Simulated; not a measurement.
# CRh2Si2Pr, r2SCAN: a self-consistent calculation at fixed positions

Program: an electronic-structure code (development build), plane waves with its own PAW datasets. The cell is a known structure type with other elements put in, at an estimated volume. It was generated, and needn't be a real material.

## Input

Lengths are in Å, energies in eV and positions fractional. Keys for the starting density, mixing and convergence are left out.

```yaml
crystal:
  lattice:
    - [0.0, 4.097132, 0.0]
    - [4.097132, 0.0, 0.0]
    - [2.048566, 2.048566, -5.424462]
  atoms:
    - { symbol: C, position: [0.0, 0.0, 0.0] }
    - { symbol: Rh, position: [0.75, 0.25, 0.5] }
    - { symbol: Rh, position: [0.25, 0.75, 0.5] }
    - { symbol: Si, position: [0.14772, 0.14772, 0.70456] }
    - { symbol: Si, position: [0.85228, 0.85228, 0.29544] }
    - { symbol: Pr, position: [0.5, 0.5, 0.0] }
kpoints:
  mp_grid: { grid: [5, 5, 4], shift: [0.5, 0.5, 0.5] }
magnetization:
  spin_polarized: false
scf:
  occupations: { method: fermi_dirac }
  lower_state_search: "off"
hamiltonian:
  pseudopotentials: { kind: paw }
  xc: r2scan
basis:
  ecutwfc: 500
```

## Result

- Free energy: -21311.7805 eV per cell, -3551.9634 eV per atom (its zero depends on the PAW datasets)
- Energy extrapolated to zero smearing: -21311.6183 eV per cell
- Valence electrons: 59
- k-points at the start of the run: 30
- Spin: not polarised

Electrons near each atom are the smooth valence density's integral over a sphere (radii in Å: C 1.06, Rh 1.40, Si 1.40, Pr 1.40). The spheres may overlap, only waves up to 11 Å⁻¹ are summed, and the values aren't ionic charges.

| Atom | Electrons |
|---|---|
| C 1 | 4.36 |
| Rh 2 | 16.72 |
| Rh 3 | 16.72 |
| Si 4 | 4.90 |
| Si 5 | 4.90 |
| Pr 6 | 10.33 |

Long-wave Fourier components of the smooth valence density, as its integral over the cell times exp(-iG·r), in electrons:

| h k l | d, Å | Re | Im |
|---|---|---|---|
| 0 0 1 | 5.425 | -17.7 | 0.00 |
| 0 1 0 | 3.833 | -2.18 | 0.00 |
| 0 1 1 | 3.833 | -2.18 | 0.00 |
| 1 0 0 | 3.833 | -2.18 | 0.00 |
| 1 0 1 | 3.833 | -2.18 | 0.00 |
| 1 1 1 | 2.897 | -11.2 | 0.00 |
| 1 -1 0 | 2.897 | -11.2 | 0.00 |
| 0 0 2 | 2.712 | 25.2 | 0.00 |
| 0 1 2 | 2.711 | -3.96 | 0.00 |
| 0 1 -1 | 2.711 | -3.96 | 0.00 |
| 1 0 2 | 2.711 | -3.96 | 0.00 |
| 1 0 -1 | 2.711 | -3.96 | 0.00 |
| 1 1 0 | 2.555 | 24.4 | 0.00 |
| 1 1 2 | 2.555 | 24.4 | 0.00 |

This state isn't known to be the ground state.
